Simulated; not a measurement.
# Gd3In3Pd6, PBE: a self-consistent calculation at fixed positions

Program: an electronic-structure code (development build), plane waves with its own PAW datasets. The cell is a slab in vacuum. It was generated, and needn't be a real material.

## Input

Lengths are in Å, energies in eV and positions fractional. Keys for the starting density, mixing and convergence are left out.

```yaml
crystal:
  lattice:
    - [4.854031, 0.0, 0.0]
    - [2.423197, -4.187553, 0.0]
    - [0.0, 0.0, 24.126242]
  atoms:
    - { symbol: Gd, position: [0.495582, 0.6077, 0.015963] }
    - { symbol: Gd, position: [0.814639, 0.943221, 0.182031] }
    - { symbol: Gd, position: [0.241006, 0.231554, 0.34247] }
    - { symbol: In, position: [0.177838, 0.193074, 0.103787] }
    - { symbol: In, position: [0.578703, 0.529859, 0.268484] }
    - { symbol: In, position: [0.913206, 0.881031, 0.430597] }
    - { symbol: Pd, position: [0.590397, 0.540312, 0.142751] }
    - { symbol: Pd, position: [0.884736, 0.840231, 0.29711] }
    - { symbol: Pd, position: [0.175057, 0.264011, 0.476018] }
    - { symbol: Pd, position: [0.904235, 0.84106, 0.060079] }
    - { symbol: Pd, position: [0.251813, 0.157234, 0.2333] }
    - { symbol: Pd, position: [0.505028, 0.544657, 0.392479] }
kpoints:
  mp_grid: { grid: [4, 4, 1], shift: [0.0, 0.5, 0.0] }
magnetization:
  spin_polarized: false
scf:
  occupations: { method: fermi_dirac }
  lower_state_search: "off"
hamiltonian:
  pseudopotentials: { kind: paw }
  xc: pbe
basis:
  ecutwfc: 420
```

## Result

- Free energy: -86610.4891 eV per cell, -7217.5408 eV per atom (its zero depends on the PAW datasets)
- Energy extrapolated to zero smearing: -86609.1189 eV per cell
- Valence electrons: 201
- k-points at the start of the run: 8
- Spin: not polarised

Electrons near each atom are the smooth valence density's integral over a sphere (radii in Å: Gd 1.40, In 1.40, Pd 1.40). The spheres may overlap, only waves up to 11 Å⁻¹ are summed, and the values aren't ionic charges.

| Atom | Electrons |
|---|---|
| Gd 1 | 15.84 |
| Gd 2 | 16.01 |
| Gd 3 | 15.98 |
| In 4 | 11.52 |
| In 5 | 11.56 |
| In 6 | 11.39 |
| Pd 7 | 17.32 |
| Pd 8 | 17.32 |
| Pd 9 | 17.01 |
| Pd 10 | 17.27 |
| Pd 11 | 17.34 |
| Pd 12 | 17.20 |

Long-wave Fourier components of the smooth valence density, as its integral over the cell times exp(-iG·r), in electrons:

| h k l | d, Å | Re | Im |
|---|---|---|---|
| 0 0 1 | 24.126 | 5.16 | -128 |
| 0 0 2 | 12.063 | -4.36 | -1.02 |
| 0 0 3 | 8.042 | 4.67 | -32.9 |
| 0 0 4 | 6.032 | 5.91 | -3.36 |
| 0 0 5 | 4.825 | -0.78 | -22.4 |
| 1 0 0 | 4.201 | -0.75 | -1.78 |
| 1 1 0 | 4.198 | -3.05 | -0.22 |
| 0 1 0 | 4.188 | -0.94 | 4.49 |
| 1 0 1 | 4.139 | -5.62 | 21.6 |
| 1 0 -1 | 4.139 | -12.7 | 19.0 |
| 1 1 1 | 4.136 | 19.1 | 1.17 |
| 1 1 -1 | 4.136 | 14.4 | -8.53 |
| 0 1 1 | 4.126 | 1.09 | 18.1 |
| 0 1 -1 | 4.126 | 0.39 | 29.1 |

This state isn't known to be the ground state.
